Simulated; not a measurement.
# Ba3Cd2Sb3S, HSE06: a self-consistent calculation at fixed positions

Program: an electronic-structure code (development build), plane waves with its own PAW datasets. The cell is a crystal's, with a point defect. It was generated, and needn't be a real material.

## Input

Lengths are in Å, energies in eV and positions fractional. Keys for the starting density, mixing and convergence are left out.

```yaml
crystal:
  lattice:
    - [0.062806, 4.714964, 0.03478]
    - [8.576861, -2.242419, 0.114001]
    - [2.69939, -0.013344, -6.909623]
  atoms:
    - { symbol: Ba, position: [0.134391, 0.281505, 0.419482] }
    - { symbol: Ba, position: [0.854548, 0.708745, 0.589725] }
    - { symbol: Ba, position: [0.004165, 0.008655, 0.995865] }
    - { symbol: Cd, position: [0.34575, 0.660921, 0.96948] }
    - { symbol: Cd, position: [0.674661, 0.33515, 0.032414] }
    - { symbol: Sb, position: [0.206292, 0.410919, 0.799805] }
    - { symbol: Sb, position: [0.792576, 0.596395, 0.189884] }
    - { symbol: Sb, position: [0.504386, 0.998408, 0.680804] }
    - { symbol: S, position: [0.498886, 0.001459, 0.317038] }
kpoints:
  mp_grid: { grid: [2, 1, 2], shift: [0, 0, 0] }
magnetization:
  spin_polarized: false
scf:
  occupations: { method: cold, width: 0.1511 }
hamiltonian:
  pseudopotentials: { kind: paw }
  xc: hse06
total_charge: -2
basis:
  ecutwfc: 420
```

## Result

The hybrid ran on the mesh above. Its free energy and density were then corrected to a 4×3×3 mesh, by adding the change that a PBE run showed between the two meshes.

- Free energy: -54735.0482 eV per cell, -6081.6720 eV per atom (its zero depends on the PAW datasets)
- Valence electrons: 123
- k-points at the start of the run: 4
- Spin: not polarised

Electrons near each atom are the smooth valence density's integral over a sphere (radii in Å: Ba 1.40, Cd 1.40, Sb 1.40, S 1.32). The spheres may overlap, only waves up to 11 Å⁻¹ are summed, and the values aren't ionic charges.

| Atom | Electrons |
|---|---|
| Ba 1 | 7.44 |
| Ba 2 | 7.43 |
| Ba 3 | 7.48 |
| Cd 4 | 18.90 |
| Cd 5 | 18.86 |
| Sb 6 | 13.36 |
| Sb 7 | 13.34 |
| Sb 8 | 13.28 |
| S 9 | 5.29 |

Long-wave Fourier components of the smooth valence density, as its integral over the cell times exp(-iG·r), in electrons:

| h k l | d, Å | Re | Im |
|---|---|---|---|
| 0 1 0 | 8.063 | -18.7 | -0.19 |
| 0 0 1 | 6.949 | 31.7 | 8.16 |
| 0 1 1 | 6.509 | -23.0 | 7.03 |
| 1 0 0 | 4.561 | -13.2 | 1.50 |
| 0 1 -1 | 4.537 | -22.4 | -5.98 |
| 1 -1 0 | 4.488 | -11.2 | 1.94 |
| 0 2 1 | 4.179 | -15.6 | 6.43 |
| 0 2 0 | 4.032 | 5.02 | -1.72 |
| 1 -1 -1 | 3.976 | 15.1 | 6.34 |
| 1 0 1 | 3.972 | 12.7 | -4.94 |
| 0 1 2 | 3.695 | -1.14 | -4.77 |
| 1 0 -1 | 3.672 | -28.0 | 7.34 |
| 1 1 0 | 3.598 | -2.78 | -1.96 |
| 1 -1 1 | 3.593 | -26.4 | -5.30 |

This state isn't known to be the ground state.
